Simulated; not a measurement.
# TeSe3I4As4, r2SCAN: a self-consistent calculation at fixed positions

Program: an electronic-structure code (development build), plane waves with its own PAW datasets. The cell is a crystal's, with a point defect. It was generated, and needn't be a real material.

## Input

Lengths are in Å, energies in eV and positions fractional. Keys for the starting density, mixing and convergence are left out.

```yaml
crystal:
  lattice:
    - [8.805949, -0.315157, -0.177243]
    - [-0.14936, 4.393641, -0.01042]
    - [-0.852839, -0.000736, 9.853697]
  atoms:
    - { symbol: Te, position: [0.102641, 0.006931, 0.179215] }
    - { symbol: Se, position: [0.398, 0.558259, 0.330877] }
    - { symbol: Se, position: [0.898428, 0.968004, 0.809339] }
    - { symbol: Se, position: [0.58904, 0.485631, 0.665573] }
    - { symbol: I, position: [0.25946, 0.494529, 0.939278] }
    - { symbol: I, position: [0.233147, 0.98173, 0.580561] }
    - { symbol: I, position: [0.725586, 0.501467, 0.067144] }
    - { symbol: I, position: [0.760531, 0.061768, 0.427179] }
    - { symbol: As, position: [0.377512, 0.171403, 0.137095] }
    - { symbol: As, position: [0.146748, 0.654317, 0.347551] }
    - { symbol: As, position: [0.627283, 0.862617, 0.860269] }
    - { symbol: As, position: [0.868401, 0.419161, 0.620874] }
kpoints:
  mp_grid: { grid: [2, 4, 2], shift: [0.0, 0.0, 0.5] }
magnetization:
  spin_polarized: false
scf:
  occupations: { method: cold, width: 0.0139 }
  lower_state_search: "off"
hamiltonian:
  pseudopotentials: { kind: paw }
  xc: r2scan
basis:
  ecutwfc: 500
```

## Result

- Free energy: -72999.7904 eV per cell, -6083.3159 eV per atom (its zero depends on the PAW datasets)
- Energy extrapolated to zero smearing: -72999.7904 eV per cell
- Valence electrons: 192
- k-points at the start of the run: 8
- Spin: not polarised

Electrons near each atom are the smooth valence density's integral over a sphere (radii in Å: Te 1.40, Se 1.40, I 1.40, As 1.40). The spheres may overlap, only waves up to 11 Å⁻¹ are summed, and the values aren't ionic charges.

| Atom | Electrons |
|---|---|
| Te 1 | 14.30 |
| Se 2 | 15.02 |
| Se 3 | 14.88 |
| Se 4 | 14.87 |
| I 5 | 15.07 |
| I 6 | 15.06 |
| I 7 | 15.05 |
| I 8 | 15.10 |
| As 9 | 13.88 |
| As 10 | 14.24 |
| As 11 | 13.75 |
| As 12 | 13.72 |

Long-wave Fourier components of the smooth valence density, as its integral over the cell times exp(-iG·r), in electrons:

| h k l | d, Å | Re | Im |
|---|---|---|---|
| 0 0 1 | 9.834 | -2.26 | -1.06 |
| 1 0 0 | 8.742 | -3.49 | -1.59 |
| 1 0 -1 | 6.909 | 27.1 | -2.77 |
| 1 0 1 | 6.214 | -42.0 | -0.68 |
| 0 0 2 | 4.917 | -4.95 | -3.29 |
| 1 0 -2 | 4.495 | -2.87 | 3.26 |
| 0 1 0 | 4.385 | -5.16 | 4.44 |
| 2 0 0 | 4.371 | -38.2 | -1.33 |
| 2 0 -1 | 4.162 | 0.60 | -6.88 |
| 1 0 2 | 4.103 | -2.28 | 3.07 |
| 1 -1 0 | 4.035 | 18.5 | -2.45 |
| 0 1 -1 | 4.016 | 0.40 | -2.77 |
| 0 1 1 | 3.995 | -5.99 | 1.34 |
| 2 0 1 | 3.845 | -0.19 | -0.10 |

This state isn't known to be the ground state.
